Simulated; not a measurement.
# FeF6Rb2Na, PBE +U: a self-consistent calculation at fixed positions

Program: an electronic-structure code (development build), plane waves with its own PAW datasets. The cell is strained, with displaced atoms. It was generated, and needn't be a real material.

## Input

Lengths are in Å, energies in eV and positions fractional. Keys for the starting density, mixing and convergence are left out.

```yaml
crystal:
  lattice:
    - [0.024241, 4.34118, 4.341043]
    - [4.340367, 0.018561, 4.346723]
    - [4.35913, 4.365624, -0.000203]
  atoms:
    - { symbol: Fe, position: [0.00347, 0.008502, 0.988745] }
    - { symbol: F, position: [0.774545, 0.231755, 0.220321] }
    - { symbol: F, position: [0.226546, 0.779807, 0.228028] }
    - { symbol: F, position: [0.229075, 0.776684, 0.773358] }
    - { symbol: F, position: [0.772789, 0.223875, 0.772062] }
    - { symbol: F, position: [0.241787, 0.228879, 0.761586] }
    - { symbol: F, position: [0.766808, 0.783072, 0.227903] }
    - { symbol: Rb, position: [0.239118, 0.253755, 0.25874] }
    - { symbol: Rb, position: [0.746065, 0.740283, 0.758942] }
    - { symbol: Na, position: [0.491375, 0.497916, 0.506223] }
kpoints:
  mp_grid: { grid: [4, 4, 4], shift: [0.0, 0.5, 0.5] }
magnetization:
  spin_polarized: true
scf:
  occupations: { method: fermi_dirac }
hamiltonian:
  pseudopotentials: { kind: paw }
  xc: pbe
  hubbard:
    projectors: all-electron-ortho-atomic
    sites:
      - { species: Fe, l: d, u_eff: 4.53 }
      - { species: F, l: p, u_eff: 0.0 }
    v: [{ species: [Fe, F], l: [d, p], v: 1.24, r_cut: 2.328 }]
basis:
  ecutwfc: 420
```

## Result

- Free energy: -17360.5679 eV per cell, -1736.0568 eV per atom (its zero depends on the PAW datasets)
- Energy extrapolated to zero smearing: -17360.5679 eV per cell
- Valence electrons: 85
- k-points at the start of the run: 32
- Spin: collinear
- Total spin moment of the cell: about 5.0 μB

Electrons near each atom are the smooth valence density's integral over a sphere (radii in Å: Fe 1.40, F 0.96, Rb 1.40, Na 1.40). The spheres may overlap, only waves up to 11 Å⁻¹ are summed, and the values aren't ionic charges. The spin moments are the program's own, from other spheres that don't overlap.

| Atom | Electrons | Spin moment, μB |
|---|---|---|
| Fe 1 | 15.72 | 3.95 |
| F 2 | 6.70 | 0.10 |
| F 3 | 6.70 | 0.10 |
| F 4 | 6.71 | 0.11 |
| F 5 | 6.71 | 0.11 |
| F 6 | 6.71 | 0.10 |
| F 7 | 6.69 | 0.10 |
| Rb 8 | 7.46 | 0.00 |
| Rb 9 | 7.46 | 0.00 |
| Na 10 | 8.32 | 0.00 |

Long-wave Fourier components of the smooth valence density, as its integral over the cell times exp(-iG·r), in electrons:

| h k l | d, Å | Re | Im |
|---|---|---|---|
| 0 0 1 | 5.030 | 11.1 | 1.30 |
| 1 1 1 | 5.030 | 11.4 | -0.41 |
| 0 1 0 | 5.001 | 11.5 | -0.97 |
| 1 0 0 | 4.993 | 10.8 | -0.74 |
| 1 1 0 | 4.344 | 21.6 | -1.05 |
| 1 0 1 | 4.344 | 21.7 | 1.02 |
| 0 1 1 | 4.338 | 21.8 | 0.34 |
| 1 1 2 | 3.085 | 16.3 | 0.38 |
| 0 1 -1 | 3.074 | 16.2 | -0.03 |
| 1 2 1 | 3.071 | 16.4 | 0.85 |
| 2 1 1 | 3.070 | 15.9 | 1.14 |
| 1 0 -1 | 3.067 | 15.9 | 1.49 |
| 1 -1 0 | 3.054 | 16.2 | 0.68 |
| 1 0 2 | 2.627 | 2.83 | 1.50 |

This state isn't known to be the ground state.
